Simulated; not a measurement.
# KCd4P3, PBE: a self-consistent calculation at fixed positions

Program: an electronic-structure code (development build), plane waves with its own PAW datasets. The cell matches entry 4326069 of the Crystallography Open Database, at 0.974 times its volume per atom.

## Input

Lengths are in Å, energies in eV and positions fractional. Keys for the starting density, mixing and convergence are left out.

```yaml
crystal:
  lattice:
    - [4.315068, 0.0, 0.0]
    - [-2.157534, 3.736964, 0.0]
    - [-2.157534, 1.245655, 11.689826]
  atoms:
    - { symbol: K, position: [0.5, 0.5, 0.5] }
    - { symbol: Cd, position: [0.09027, 0.90973, 0.27081] }
    - { symbol: Cd, position: [0.90973, 0.09027, 0.72919] }
    - { symbol: Cd, position: [0.30177, 0.69823, 0.90531] }
    - { symbol: Cd, position: [0.69823, 0.30177, 0.09469] }
    - { symbol: P, position: [0.22904, 0.77096, 0.68712] }
    - { symbol: P, position: [0.77096, 0.22904, 0.31288] }
    - { symbol: P, position: [0.0, 0.0, 0.0] }
kpoints:
  mp_grid: { grid: [5, 5, 2], shift: [0.5, 0.5, 0.0] }
magnetization:
  spin_polarized: false
scf:
  occupations: { method: fermi_dirac }
  lower_state_search: "off"
hamiltonian:
  pseudopotentials: { kind: paw }
  xc: pbe
basis:
  ecutwfc: 420
```

## Result

- Free energy: -36824.2776 eV per cell, -4603.0347 eV per atom (its zero depends on the PAW datasets)
- Energy extrapolated to zero smearing: -36824.2760 eV per cell
- Valence electrons: 104
- k-points at the start of the run: 18
- Spin: not polarised

Electrons near each atom are the smooth valence density's integral over a sphere (radii in Å: K 1.40, Cd 1.40, P 1.39). The spheres may overlap, only waves up to 11 Å⁻¹ are summed, and the values aren't ionic charges.

| Atom | Electrons |
|---|---|
| K 1 | 7.86 |
| Cd 2 | 18.84 |
| Cd 3 | 18.84 |
| Cd 4 | 18.76 |
| Cd 5 | 18.76 |
| P 6 | 4.57 |
| P 7 | 4.57 |
| P 8 | 4.46 |

Long-wave Fourier components of the smooth valence density, as its integral over the cell times exp(-iG·r), in electrons:

| h k l | d, Å | Re | Im |
|---|---|---|---|
| 0 0 1 | 11.690 | 19.6 | 0.00 |
| 0 0 2 | 5.845 | -15.4 | 0.00 |
| 0 0 3 | 3.897 | 7.28 | 0.00 |
| 0 1 0 | 3.716 | 13.3 | 0.00 |
| 1 0 0 | 3.716 | 13.3 | 0.00 |
| 1 -1 -1 | 3.716 | 13.3 | 0.00 |
| 0 1 1 | 3.655 | -7.78 | 0.00 |
| 1 0 -1 | 3.655 | -7.78 | 0.00 |
| 1 -1 0 | 3.655 | -7.78 | 0.00 |
| 0 1 -1 | 3.438 | 1.12 | 0.00 |
| 1 0 1 | 3.438 | 1.12 | 0.00 |
| 1 -1 -2 | 3.438 | 1.11 | 0.00 |
| 0 1 2 | 3.298 | -56.3 | 0.00 |
| 1 0 -2 | 3.298 | -56.3 | 0.00 |

This state isn't known to be the ground state.
